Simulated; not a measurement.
# TlCs2F6K, r2SCAN: a self-consistent calculation at fixed positions

Program: an electronic-structure code (development build), plane waves with its own PAW datasets. The cell is a known structure type with other elements put in, at an estimated volume. It was generated, and needn't be a real material.

## Input

Lengths are in Å, energies in eV and positions fractional. Keys for the starting density, mixing and convergence are left out.

```yaml
crystal:
  lattice:
    - [0.0, 4.898182, 4.898182]
    - [4.898182, 0.0, 4.898182]
    - [4.898182, 4.898182, 0.0]
  atoms:
    - { symbol: Tl, position: [0.5, 0.5, 0.5] }
    - { symbol: Cs, position: [0.25, 0.25, 0.25] }
    - { symbol: Cs, position: [0.75, 0.75, 0.75] }
    - { symbol: F, position: [0.77, 0.23, 0.23] }
    - { symbol: F, position: [0.23, 0.77, 0.23] }
    - { symbol: F, position: [0.23, 0.77, 0.77] }
    - { symbol: F, position: [0.77, 0.23, 0.77] }
    - { symbol: F, position: [0.23, 0.23, 0.77] }
    - { symbol: F, position: [0.77, 0.77, 0.23] }
    - { symbol: K, position: [0.0, 0.0, 0.0] }
kpoints:
  mp_grid: { grid: [3, 3, 3], shift: [0.0, 0.0, 0.0] }
magnetization:
  spin_polarized: false
scf:
  occupations: { method: fermi_dirac, width: 0.0848 }
  lower_state_search: "off"
hamiltonian:
  pseudopotentials: { kind: paw }
  xc: r2scan
basis:
  ecutwfc: 500
```

## Result

- Free energy: -29235.8524 eV per cell, -2923.5852 eV per atom (its zero depends on the PAW datasets)
- Energy extrapolated to zero smearing: -29235.8519 eV per cell
- Valence electrons: 82
- k-points at the start of the run: 4
- Spin: not polarised

Electrons near each atom are the smooth valence density's integral over a sphere (radii in Å: Tl 1.40, Cs 1.40, F 0.96, K 1.40). The spheres may overlap, only waves up to 11 Å⁻¹ are summed, and the values aren't ionic charges.

| Atom | Electrons |
|---|---|
| Tl 1 | 10.80 |
| Cs 2 | 6.66 |
| Cs 3 | 6.66 |
| F 4 | 6.62 |
| F 5 | 6.62 |
| F 6 | 6.62 |
| F 7 | 6.62 |
| F 8 | 6.62 |
| F 9 | 6.62 |
| K 10 | 8.18 |

Long-wave Fourier components of the smooth valence density, as its integral over the cell times exp(-iG·r), in electrons:

| h k l | d, Å | Re | Im |
|---|---|---|---|
| 0 0 1 | 5.656 | 2.12 | 0.00 |
| 0 1 0 | 5.656 | 2.12 | 0.00 |
| 1 0 0 | 5.656 | 2.12 | 0.00 |
| 1 1 1 | 5.656 | 2.12 | 0.00 |
| 0 1 1 | 4.898 | 18.8 | 0.00 |
| 1 0 1 | 4.898 | 18.8 | 0.00 |
| 1 1 0 | 4.898 | 18.8 | 0.00 |
| 0 1 -1 | 3.463 | 10.1 | 0.00 |
| 1 0 -1 | 3.463 | 10.1 | 0.00 |
| 1 1 2 | 3.463 | 10.1 | 0.00 |
| 1 2 1 | 3.463 | 10.1 | 0.00 |
| 1 -1 0 | 3.463 | 10.1 | 0.00 |
| 2 1 1 | 3.463 | 10.1 | 0.00 |
| 0 1 2 | 2.954 | -3.05 | 0.00 |

This state isn't known to be the ground state.
